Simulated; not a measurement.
# Ni2O5I2Sr3, PBE: a self-consistent calculation at fixed positions

Program: an electronic-structure code (development build), plane waves with its own PAW datasets. The cell is a known structure type with other elements put in, then strained and with its atoms displaced. It was generated, and needn't be a real material.

## Input

Lengths are in Å, energies in eV and positions fractional. Keys for the starting density, mixing and convergence are left out.

```yaml
crystal:
  lattice:
    - [-0.012415, 4.067052, -0.047962]
    - [4.080171, -0.012415, -0.012115]
    - [2.072202, 2.179038, -12.784806]
  atoms:
    - { symbol: Ni, position: [0.877954, 0.951823, 0.145013] }
    - { symbol: Ni, position: [0.066356, 0.0539, 0.846952] }
    - { symbol: O, position: [0.978421, 0.000279, 0.00019] }
    - { symbol: O, position: [0.416277, 0.910623, 0.176711] }
    - { symbol: O, position: [0.933512, 0.391767, 0.175577] }
    - { symbol: O, position: [0.593651, 0.077946, 0.822291] }
    - { symbol: O, position: [0.108259, 0.596095, 0.816703] }
    - { symbol: I, position: [0.768207, 0.77556, 0.413742] }
    - { symbol: I, position: [0.2036, 0.211982, 0.591698] }
    - { symbol: Sr, position: [0.507823, 0.491948, 0.987561] }
    - { symbol: Sr, position: [0.339065, 0.347427, 0.311103] }
    - { symbol: Sr, position: [0.659682, 0.645519, 0.684004] }
kpoints:
  mp_grid: { grid: [5, 5, 2], shift: [0.0, 0.0, 0.5] }
magnetization:
  spin_polarized: false
scf:
  occupations: { method: fermi_dirac, width: 0.0475 }
  lower_state_search: "off"
hamiltonian:
  pseudopotentials: { kind: paw }
  xc: pbe
basis:
  ecutwfc: 420
```

## Result

- Free energy: -40180.7819 eV per cell, -3348.3985 eV per atom (its zero depends on the PAW datasets)
- Energy extrapolated to zero smearing: -40180.7667 eV per cell
- Valence electrons: 130
- k-points at the start of the run: 25
- Spin: not polarised

Electrons near each atom are the smooth valence density's integral over a sphere (radii in Å: Ni 1.38, O 0.95, I 1.40, Sr 1.40). The spheres may overlap, only waves up to 11 Å⁻¹ are summed, and the values aren't ionic charges.

| Atom | Electrons |
|---|---|
| Ni 1 | 17.98 |
| Ni 2 | 17.68 |
| O 3 | 5.60 |
| O 4 | 5.55 |
| O 5 | 5.52 |
| O 6 | 5.55 |
| O 7 | 5.55 |
| I 8 | 15.25 |
| I 9 | 15.27 |
| Sr 10 | 7.92 |
| Sr 11 | 8.09 |
| Sr 12 | 8.12 |

Long-wave Fourier components of the smooth valence density, as its integral over the cell times exp(-iG·r), in electrons:

| h k l | d, Å | Re | Im |
|---|---|---|---|
| 0 0 1 | 12.752 | 11.4 | 1.77 |
| 0 0 2 | 6.376 | -8.72 | -0.43 |
| 0 0 3 | 4.251 | -23.2 | -1.14 |
| 0 1 1 | 4.033 | 25.5 | -0.92 |
| 1 0 1 | 4.030 | 28.1 | 5.95 |
| 0 1 0 | 4.025 | 25.8 | -0.80 |
| 1 0 0 | 4.001 | 21.9 | 4.89 |
| 1 0 2 | 3.703 | -0.46 | 1.38 |
| 0 1 2 | 3.687 | -8.37 | -0.67 |
| 0 1 -1 | 3.670 | 4.52 | -1.09 |
| 1 0 -1 | 3.635 | -4.40 | -0.15 |
| 1 0 3 | 3.217 | 3.02 | -3.39 |
| 0 1 3 | 3.196 | -3.46 | -2.54 |
| 0 0 4 | 3.188 | -30.9 | -0.13 |

This state isn't known to be the ground state.
